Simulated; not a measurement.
# W4As4Se4S, r2SCAN: a self-consistent calculation at fixed positions

Program: an electronic-structure code (development build), plane waves with its own PAW datasets. The cell is a crystal's, with a point defect. It was generated, and needn't be a real material.

## Input

Lengths are in Å, energies in eV and positions fractional. Keys for the starting density, mixing and convergence are left out.

```yaml
crystal:
  lattice:
    - [7.29681, 0.00565, 0.007813]
    - [0.003009, 3.879888, -0.005449]
    - [0.01027, -0.013451, 9.590815]
  atoms:
    - { symbol: W, position: [0.198491, 0.25216, 0.350202] }
    - { symbol: W, position: [0.283966, 0.760869, 0.842816] }
    - { symbol: W, position: [0.717123, 0.228277, 0.148133] }
    - { symbol: W, position: [0.78557, 0.782676, 0.665792] }
    - { symbol: As, position: [0.093977, 0.217131, 0.03393] }
    - { symbol: As, position: [0.419789, 0.726076, 0.541116] }
    - { symbol: As, position: [0.581924, 0.270568, 0.466949] }
    - { symbol: As, position: [0.912928, 0.759289, 0.97017] }
    - { symbol: Se, position: [0.115349, 0.221606, 0.645324] }
    - { symbol: Se, position: [0.416885, 0.780558, 0.148864] }
    - { symbol: Se, position: [0.588479, 0.252052, 0.858607] }
    - { symbol: Se, position: [0.880229, 0.749761, 0.342858] }
    - { symbol: S, position: [0.597322, 0.698676, 0.327274] }
kpoints:
  mp_grid: { grid: [3, 5, 2], shift: [0.5, 0.5, 0.5] }
magnetization:
  spin_polarized: false
scf:
  occupations: { method: cold, width: 0.0109 }
  lower_state_search: "off"
hamiltonian:
  pseudopotentials: { kind: paw }
  xc: r2scan
total_charge: -1
basis:
  ecutwfc: 500
```

## Result

- Free energy: -83833.9111 eV per cell, -6448.7624 eV per atom (its zero depends on the PAW datasets)
- Energy extrapolated to zero smearing: -83833.9109 eV per cell
- Valence electrons: 187
- k-points at the start of the run: 15
- Spin: not polarised

Electrons near each atom are the smooth valence density's integral over a sphere (radii in Å: W 1.40, As 1.40, Se 1.40, S 1.32). The spheres may overlap, only waves up to 11 Å⁻¹ are summed, and the values aren't ionic charges.

| Atom | Electrons |
|---|---|
| W 1 | 11.97 |
| W 2 | 11.97 |
| W 3 | 12.14 |
| W 4 | 11.95 |
| As 5 | 14.18 |
| As 6 | 14.36 |
| As 7 | 14.64 |
| As 8 | 14.21 |
| Se 9 | 14.93 |
| Se 10 | 15.15 |
| Se 11 | 14.92 |
| Se 12 | 15.29 |
| S 13 | 6.22 |

Long-wave Fourier components of the smooth valence density, as its integral over the cell times exp(-iG·r), in electrons:

| h k l | d, Å | Re | Im |
|---|---|---|---|
| 0 0 1 | 9.591 | -0.70 | -4.46 |
| 1 0 0 | 7.297 | -7.07 | 3.64 |
| 1 0 1 | 5.813 | 19.2 | 2.41 |
| 1 0 -1 | 5.801 | 6.25 | -1.66 |
| 0 0 2 | 4.795 | 12.0 | 1.85 |
| 1 0 2 | 4.011 | -5.97 | -4.26 |
| 1 0 -2 | 4.003 | 6.86 | -1.09 |
| 0 1 0 | 3.880 | 6.85 | 3.39 |
| 2 0 0 | 3.648 | 4.95 | -5.48 |
| 0 1 -1 | 3.600 | 3.61 | -1.91 |
| 0 1 1 | 3.593 | 9.51 | 0.84 |
| 1 1 0 | 3.428 | -0.52 | -4.63 |
| 1 -1 0 | 3.424 | 11.7 | 1.36 |
| 2 0 1 | 3.412 | 13.5 | 0.29 |

This state isn't known to be the ground state.
